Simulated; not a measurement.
# Li2Mn2O4, PBE: a self-consistent calculation at fixed positions

Program: an electronic-structure code (development build), plane waves with its own PAW datasets. The cell is strained, with displaced atoms. It was generated, and needn't be a real material.

## Input

Lengths are in Å, energies in eV and positions fractional. Keys for the starting density, mixing and convergence are left out.

```yaml
crystal:
  lattice:
    - [2.832855, -0.02342, -0.05058]
    - [-0.037976, 4.460822, 0.119659]
    - [-0.103593, 0.151139, 5.63019]
  atoms:
    - { symbol: Li, position: [0.249859, 0.211423, 0.136108] }
    - { symbol: Li, position: [0.724176, 0.754569, 0.879799] }
    - { symbol: Mn, position: [0.269062, 0.291343, 0.625913], spin: 4.5, spin_axis: [-0.01839, 0.02683, 0.99947] }
    - { symbol: Mn, position: [0.771162, 0.75258, 0.347169], spin: -4.5, spin_axis: [-0.01839, 0.02683, 0.99947] }
    - { symbol: O, position: [0.218486, 0.746288, 0.133513] }
    - { symbol: O, position: [0.647071, 0.278386, 0.902496] }
    - { symbol: O, position: [0.255132, 0.747191, 0.544361] }
    - { symbol: O, position: [0.797542, 0.303702, 0.408233] }
kpoints:
  mp_grid: { grid: [6, 4, 3], shift: [0.0, 0.0, 0.0] }
magnetization:
  noncollinear: true
  spin_orbit: false
scf:
  occupations: { method: fermi_dirac }
hamiltonian:
  pseudopotentials: { kind: paw }
  xc: pbe
basis:
  ecutwfc: 420
```

## Result

- Free energy: -10479.5114 eV per cell, -1309.9389 eV per atom (its zero depends on the PAW datasets)
- Energy extrapolated to zero smearing: -10479.4898 eV per cell
- Valence electrons: 60
- k-points at the start of the run: 38
- Spin: spinor wavefunctions
- Total spin moment of the cell: about (0.0, 0.0, 0.1) μB

Electrons near each atom are the smooth valence density's integral over a sphere (radii in Å: Li 1.40, Mn 1.40, O 0.95). The spheres may overlap, only waves up to 11 Å⁻¹ are summed, and the values aren't ionic charges. The spin moments are the program's own, under a smooth weight round each atom that overlaps its neighbours', so an atom can show some of a neighbour's spin and they needn't add up to the total.

| Atom | Electrons | Spin moment (x, y, z), μB |
|---|---|---|
| Li 1 | 3.86 | 0.00, 0.00, -0.01 |
| Li 2 | 3.27 | 0.00, 0.00, 0.00 |
| Mn 3 | 15.36 | -0.06, 0.09, 3.23 |
| Mn 4 | 16.20 | 0.06, -0.08, -3.09 |
| O 5 | 5.80 | 0.01, -0.01, -0.51 |
| O 6 | 5.69 | -0.01, 0.01, 0.34 |
| O 7 | 5.86 | 0.01, -0.01, -0.39 |
| O 8 | 5.81 | -0.01, 0.01, 0.27 |

Long-wave Fourier components of the smooth valence density, as its integral over the cell times exp(-iG·r), in electrons:

| h k l | d, Å | Re | Im |
|---|---|---|---|
| 0 0 1 | 5.622 | -15.0 | -4.06 |
| 0 1 0 | 4.456 | -5.28 | 0.79 |
| 0 1 1 | 3.586 | 19.7 | -2.27 |
| 0 1 -1 | 3.405 | -13.4 | 1.91 |
| 1 0 0 | 2.831 | -0.80 | -1.06 |
| 0 0 2 | 2.811 | 2.85 | 0.81 |
| 1 0 -1 | 2.566 | -12.5 | 6.62 |
| 1 0 1 | 2.493 | 7.48 | -2.71 |
| 0 1 2 | 2.436 | -8.55 | -2.13 |
| 1 -1 0 | 2.406 | 6.97 | -3.31 |
| 1 1 0 | 2.373 | -6.35 | 4.19 |
| 0 1 -2 | 2.322 | 6.75 | -2.85 |
| 1 -1 -1 | 2.261 | -5.18 | -4.06 |
| 0 2 0 | 2.228 | -31.4 | 6.84 |

This state isn't known to be the ground state.
